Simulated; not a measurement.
# Ir7Ga7, PBE: a self-consistent calculation at fixed positions

Program: an electronic-structure code (development build), plane waves with its own PAW datasets. The cell is a slab in vacuum. It was generated, and needn't be a real material.

## Input

Lengths are in Å, energies in eV and positions fractional. Keys for the starting density, mixing and convergence are left out.

```yaml
crystal:
  lattice:
    - [3.058443, 0.0, 0.0]
    - [-0.042401, -3.072563, 0.0]
    - [0.0, 0.0, 37.01798901]
  atoms:
    - { symbol: Ir, position: [0.546764, 0.441588, 0.22961809] }
    - { symbol: Ir, position: [0.507873, 0.494604, 0.30765842] }
    - { symbol: Ir, position: [0.471768, 0.519965, 0.39785511] }
    - { symbol: Ir, position: [0.485692, 0.512717, 0.47584599] }
    - { symbol: Ir, position: [0.543204, 0.509491, 0.56052417] }
    - { symbol: Ir, position: [0.521906, 0.536075, 0.63954089] }
    - { symbol: Ir, position: [0.491043, 0.466401, 0.73121205] }
    - { symbol: Ga, position: [0.979153, 0.877549, 0.27065443] }
    - { symbol: Ga, position: [0.985826, 0.974709, 0.35460076] }
    - { symbol: Ga, position: [0.005007, 0.013225, 0.43375954] }
    - { symbol: Ga, position: [0.957707, 0.035417, 0.52142623] }
    - { symbol: Ga, position: [0.952416, 0.057384, 0.60370928] }
    - { symbol: Ga, position: [0.004473, 0.995289, 0.68979541] }
    - { symbol: Ga, position: [0.981485, 0.98615, 0.77038191] }
kpoints:
  mp_grid: { grid: [6, 6, 1], shift: [0.0, 0.5, 0.0] }
magnetization:
  spin_polarized: false
scf:
  occupations: { method: cold, width: 0.2351 }
  lower_state_search: "off"
hamiltonian:
  pseudopotentials: { kind: paw }
  xc: pbe
efield:
  axis: 3
  dipole_correction: true
basis:
  ecutwfc: 420
```

## Result

- Free energy: -110028.8849 eV per cell, -7859.2061 eV per atom (its zero depends on the PAW datasets)
- Energy extrapolated to zero smearing: -110028.8749 eV per cell
- Valence electrons: 210
- k-points at the start of the run: 18
- Spin: not polarised

Electrons near each atom are the smooth valence density's integral over a sphere (radii in Å: Ir 1.40, Ga 1.40). The spheres may overlap, only waves up to 11 Å⁻¹ are summed, and the values aren't ionic charges.

| Atom | Electrons |
|---|---|
| Ir 1 | 15.76 |
| Ir 2 | 16.04 |
| Ir 3 | 16.18 |
| Ir 4 | 15.95 |
| Ir 5 | 16.09 |
| Ir 6 | 16.04 |
| Ir 7 | 16.08 |
| Ga 8 | 12.75 |
| Ga 9 | 12.20 |
| Ga 10 | 12.60 |
| Ga 11 | 12.39 |
| Ga 12 | 12.65 |
| Ga 13 | 12.20 |
| Ga 14 | 12.08 |

Long-wave Fourier components of the smooth valence density, as its integral over the cell times exp(-iG·r), in electrons:

| h k l | d, Å | Re | Im |
|---|---|---|---|
| 0 0 1 | 37.018 | -110 | -3.06 |
| 0 0 2 | 18.509 | -28.2 | -0.17 |
| 0 0 3 | 12.339 | 24.8 | 2.23 |
| 0 0 4 | 9.255 | 26.0 | 0.54 |
| 0 0 5 | 7.404 | -1.53 | -1.75 |
| 0 0 6 | 6.170 | -28.5 | 1.47 |
| 0 0 7 | 5.288 | 2.47 | -2.45 |
| 0 0 8 | 4.627 | 14.4 | -1.06 |
| 0 0 9 | 4.113 | 2.78 | 8.18 |
| 0 0 10 | 3.702 | -4.31 | -6.88 |
| 0 0 11 | 3.365 | -5.01 | -2.00 |
| 0 0 12 | 3.085 | -7.82 | 5.25 |
| 0 1 0 | 3.073 | -9.40 | 1.81 |
| 0 1 1 | 3.062 | 10.4 | 11.4 |

This state isn't known to be the ground state.
